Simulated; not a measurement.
# F2, PBE: a self-consistent calculation at fixed positions

Program: an electronic-structure code (development build), plane waves with its own PAW datasets. The system is an isolated atom, molecule or cluster in a periodic box.

## Input

Lengths are in Å, energies in eV and positions fractional. Keys for the starting density, mixing and convergence are left out.

```yaml
crystal:
  lattice:
    - [7.719761, 0.0, 0.0]
    - [0.0, 7.808275, 0.0]
    - [0.0, 0.0, 9.137895]
  atoms:
    - { symbol: F, position: [0.997478, 0.98417, 0.153673] }
    - { symbol: F, position: [0.134172, 0.991686, 0.043698] }
kpoints:
  mp_grid: { grid: [1, 1, 1], shift: [0.0, 0.0, 0.0] }
magnetization:
  spin_polarized: false
scf:
  occupations: { method: fermi_dirac }
  lower_state_search: "off"
hamiltonian:
  pseudopotentials: { kind: paw }
  xc: pbe
basis:
  ecutwfc: 420
```

## Result

- Free energy: -1611.1542 eV per cell, -805.5771 eV per atom (its zero depends on the PAW datasets)
- Energy extrapolated to zero smearing: -1611.1542 eV per cell
- Valence electrons: 14
- k-points at the start of the run: 1
- Spin: not polarised

Electrons near each atom are the smooth valence density's integral over a sphere (radii in Å: F 0.96). The spheres may overlap, only waves up to 11 Å⁻¹ are summed, and the values aren't ionic charges.

| Atom | Electrons |
|---|---|
| F 1 | 6.53 |
| F 2 | 6.53 |

Long-wave Fourier components of the smooth valence density, as its integral over the cell times exp(-iG·r), in electrons:

| h k l | d, Å | Re | Im |
|---|---|---|---|
| 0 0 1 | 9.138 | 10.4 | -7.41 |
| 0 1 0 | 7.808 | 13.3 | 1.01 |
| 1 0 0 | 7.720 | 11.1 | -4.89 |
| 0 1 1 | 5.936 | 10.5 | -6.36 |
| 0 1 -1 | 5.936 | 9.27 | 7.74 |
| 1 0 1 | 5.897 | 6.58 | -11.0 |
| 1 0 -1 | 5.897 | 9.09 | 1.90 |
| 1 1 0 | 5.490 | 10.8 | -3.81 |
| 1 -1 0 | 5.490 | 10.4 | -5.52 |
| 1 1 1 | 4.706 | 7.06 | -10.0 |
| 1 1 -1 | 4.706 | 8.33 | 2.42 |
| 1 -1 1 | 4.706 | 5.48 | -11.0 |
| 1 -1 -1 | 4.706 | 9.00 | 1.18 |
| 0 0 2 | 4.569 | 3.08 | -8.98 |

This state isn't known to be the ground state.
